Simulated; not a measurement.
# Co2Y2Sb4, PBE: a self-consistent calculation at fixed positions

Program: an electronic-structure code (development build), plane waves with its own PAW datasets. The cell is a known structure type with other elements put in, then strained and with its atoms displaced. It was generated, and needn't be a real material.

## Input

Lengths are in Å, energies in eV and positions fractional. Keys for the starting density, mixing and convergence are left out.

```yaml
crystal:
  lattice:
    - [4.111012, -0.022314, -0.037344]
    - [-0.022314, 4.046599, 0.031639]
    - [-0.092413, 0.078295, 10.127934]
  atoms:
    - { symbol: Co, position: [0.729072, 0.23322, 0.994465] }
    - { symbol: Co, position: [0.243543, 0.756594, 0.997501] }
    - { symbol: "Y", position: [0.274903, 0.226156, 0.760282] }
    - { symbol: "Y", position: [0.736031, 0.734975, 0.232136] }
    - { symbol: Sb, position: [0.262995, 0.21175, 0.318257] }
    - { symbol: Sb, position: [0.761083, 0.736564, 0.679465] }
    - { symbol: Sb, position: [0.770589, 0.252957, 0.502135] }
    - { symbol: Sb, position: [0.248136, 0.764458, 0.516407] }
kpoints:
  mp_grid: { grid: [5, 5, 2], shift: [0.5, 0.5, 0.5] }
magnetization:
  spin_polarized: false
scf:
  occupations: { method: fermi_dirac }
  lower_state_search: "off"
hamiltonian:
  pseudopotentials: { kind: paw }
  xc: pbe
basis:
  ecutwfc: 420
```

## Result

- Free energy: -43879.5449 eV per cell, -5484.9431 eV per atom (its zero depends on the PAW datasets)
- Energy extrapolated to zero smearing: -43879.3444 eV per cell
- Valence electrons: 116
- k-points at the start of the run: 25
- Spin: not polarised

Electrons near each atom are the smooth valence density's integral over a sphere (radii in Å: Co 1.39, Y 1.40, Sb 1.40). The spheres may overlap, only waves up to 11 Å⁻¹ are summed, and the values aren't ionic charges.

| Atom | Electrons |
|---|---|
| Co 1 | 16.07 |
| Co 2 | 16.07 |
| Y 3 | 9.03 |
| Y 4 | 8.98 |
| Sb 5 | 13.49 |
| Sb 6 | 13.62 |
| Sb 7 | 13.57 |
| Sb 8 | 13.61 |

Long-wave Fourier components of the smooth valence density, as its integral over the cell times exp(-iG·r), in electrons:

| h k l | d, Å | Re | Im |
|---|---|---|---|
| 0 0 1 | 10.126 | -5.37 | 2.43 |
| 0 0 2 | 5.063 | 22.5 | -2.25 |
| 1 0 0 | 4.110 | -1.65 | -0.18 |
| 0 1 0 | 4.046 | 4.98 | 0.30 |
| 1 0 -1 | 3.833 | 2.40 | -0.85 |
| 1 0 1 | 3.785 | -8.11 | 1.08 |
| 0 1 1 | 3.777 | -5.70 | -1.05 |
| 0 1 -1 | 3.737 | 6.99 | 1.56 |
| 0 0 3 | 3.375 | 23.3 | 5.57 |
| 1 0 -2 | 3.220 | -12.5 | 1.51 |
| 0 1 2 | 3.185 | 19.3 | 2.42 |
| 1 0 2 | 3.163 | 15.5 | -1.00 |
| 0 1 -2 | 3.137 | -16.6 | -2.43 |
| 1 -1 0 | 2.899 | -15.3 | -6.88 |

This state isn't known to be the ground state.
